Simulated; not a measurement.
# La2, LDA with spin-orbit coupling: a self-consistent calculation at fixed positions

Program: an electronic-structure code (development build), plane waves with its own PAW datasets. The cell is a known structure type with other elements put in, at an estimated volume. It was generated, and needn't be a real material.

## Input

Lengths are in Å, energies in eV and positions fractional. Keys for the starting density, mixing and convergence are left out.

```yaml
crystal:
  lattice:
    - [3.745133, 0.0, 0.0]
    - [-1.872566, 3.243383, 0.0]
    - [0.0, 0.0, 6.042842]
  atoms:
    - { symbol: La, position: [0.33333, 0.66667, 0.25] }
    - { symbol: La, position: [0.66666, 0.33333, 0.75] }
kpoints:
  mp_grid: { grid: [6, 6, 3], shift: [0.0, 0.0, 0.5] }
magnetization:
  noncollinear: true
  spin_orbit: true
scf:
  occupations: { method: gaussian, width: 0.0208 }
hamiltonian:
  pseudopotentials: { kind: paw_fr }
  xc: lda
basis:
  ecutwfc: 420
```

## Result

- Free energy: -12162.3689 eV per cell, -6081.1845 eV per atom (its zero depends on the PAW datasets)
- Energy extrapolated to zero smearing: -12162.3678 eV per cell
- Valence electrons: 22
- k-points at the start of the run: 14
- Spin: spinor wavefunctions, with every site's spin moment under 0.01 μB

Electrons near each atom are the smooth valence density's integral over a sphere (radii in Å: La 1.40). The spheres may overlap, only waves up to 11 Å⁻¹ are summed, and the values aren't ionic charges.

| Atom | Electrons |
|---|---|
| La 1 | 8.26 |
| La 2 | 8.26 |

Long-wave Fourier components of the smooth valence density, as its integral over the cell times exp(-iG·r), in electrons:

| h k l | d, Å | Re | Im |
|---|---|---|---|
| 1 0 0 | 3.243 | -4.47 | 0.00 |
| 1 -1 0 | 3.243 | -4.47 | 0.00 |
| 0 1 0 | 3.243 | -4.47 | 0.00 |
| 0 0 2 | 3.021 | -7.96 | 0.00 |
| 0 1 1 | 2.858 | 6.27 | 0.00 |
| 0 1 -1 | 2.858 | -6.27 | 0.00 |
| 1 0 1 | 2.858 | -6.27 | 0.00 |
| 1 0 -1 | 2.858 | 6.27 | 0.00 |
| 1 -1 1 | 2.858 | 6.27 | 0.00 |
| 1 -1 -1 | 2.858 | -6.27 | 0.00 |
| 1 0 2 | 2.211 | 2.06 | 0.00 |
| 1 0 -2 | 2.211 | 2.06 | 0.00 |
| 0 1 2 | 2.211 | 2.06 | 0.00 |
| 0 1 -2 | 2.211 | 2.06 | 0.00 |

This state isn't known to be the ground state.
